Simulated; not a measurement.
# Cl6Br2GeI3, PBE: a self-consistent calculation at fixed positions

Program: an electronic-structure code (development build), plane waves with its own PAW datasets. The cell is a known structure type with other elements put in, then strained and with its atoms displaced. It was generated, and needn't be a real material.

## Input

Lengths are in Å, energies in eV and positions fractional. Keys for the starting density, mixing and convergence are left out.

```yaml
crystal:
  lattice:
    - [7.205991, -0.038659, -0.159928]
    - [1.086152, 6.675872, -0.092648]
    - [0.782679, 0.042628, 7.663653]
  atoms:
    - { symbol: Cl, position: [0.720239, 0.689218, 0.443016] }
    - { symbol: Cl, position: [0.286608, 0.299044, 0.559516] }
    - { symbol: Cl, position: [0.846073, 0.226178, 0.499652] }
    - { symbol: Cl, position: [0.149835, 0.789219, 0.500447] }
    - { symbol: Br, position: [0.489804, 0.253605, 0.902786] }
    - { symbol: Br, position: [0.512808, 0.765778, 0.090494] }
    - { symbol: Ge, position: [0.0097, 0.497556, 0.506892] }
    - { symbol: I, position: [0.658107, 0.239421, 0.179047] }
    - { symbol: I, position: [0.333661, 0.77433, 0.833248] }
    - { symbol: I, position: [0.999864, 0.003449, 0.987783] }
    - { symbol: Cl, position: [0.094946, 0.476487, 0.206751] }
    - { symbol: Cl, position: [0.906347, 0.520933, 0.814053] }
kpoints:
  mp_grid: { grid: [3, 3, 3], shift: [0.0, 0.5, 0.0] }
magnetization:
  spin_polarized: false
scf:
  occupations: { method: fermi_dirac }
  lower_state_search: "off"
hamiltonian:
  pseudopotentials: { kind: paw }
  xc: pbe
basis:
  ecutwfc: 420
```

## Result

- Free energy: -38880.3303 eV per cell, -3240.0275 eV per atom (its zero depends on the PAW datasets)
- Energy extrapolated to zero smearing: -38880.2237 eV per cell
- Valence electrons: 121
- k-points at the start of the run: 14
- Spin: not polarised

Electrons near each atom are the smooth valence density's integral over a sphere (radii in Å: Cl 1.28, Br 1.40, Ge 1.40, I 1.40). The spheres may overlap, only waves up to 11 Å⁻¹ are summed, and the values aren't ionic charges.

| Atom | Electrons |
|---|---|
| Cl 1 | 6.16 |
| Cl 2 | 6.18 |
| Cl 3 | 6.17 |
| Cl 4 | 6.16 |
| Br 5 | 5.98 |
| Br 6 | 6.01 |
| Ge 7 | 13.01 |
| I 8 | 14.91 |
| I 9 | 14.95 |
| I 10 | 14.93 |
| Cl 11 | 6.16 |
| Cl 12 | 6.14 |

Long-wave Fourier components of the smooth valence density, as its integral over the cell times exp(-iG·r), in electrons:

| h k l | d, Å | Re | Im |
|---|---|---|---|
| 0 0 1 | 7.679 | 6.59 | 1.20 |
| 1 0 0 | 7.098 | 15.2 | -0.94 |
| 0 1 0 | 6.682 | -7.81 | -1.07 |
| 1 0 1 | 5.431 | 4.72 | 1.97 |
| 1 1 0 | 5.293 | 13.3 | -0.58 |
| 0 1 -1 | 5.051 | 40.9 | -0.48 |
| 0 1 1 | 5.030 | 8.83 | 2.58 |
| 1 0 -1 | 5.018 | -32.9 | -1.86 |
| 1 -1 0 | 4.527 | -25.7 | -1.42 |
| 1 1 1 | 4.476 | 39.8 | -0.99 |
| 1 1 -1 | 4.249 | 16.9 | -1.63 |
| 1 -1 1 | 3.994 | 9.09 | 0.40 |
| 0 0 2 | 3.840 | 20.9 | 2.91 |
| 1 -1 -1 | 3.812 | 7.60 | -0.93 |

This state isn't known to be the ground state.
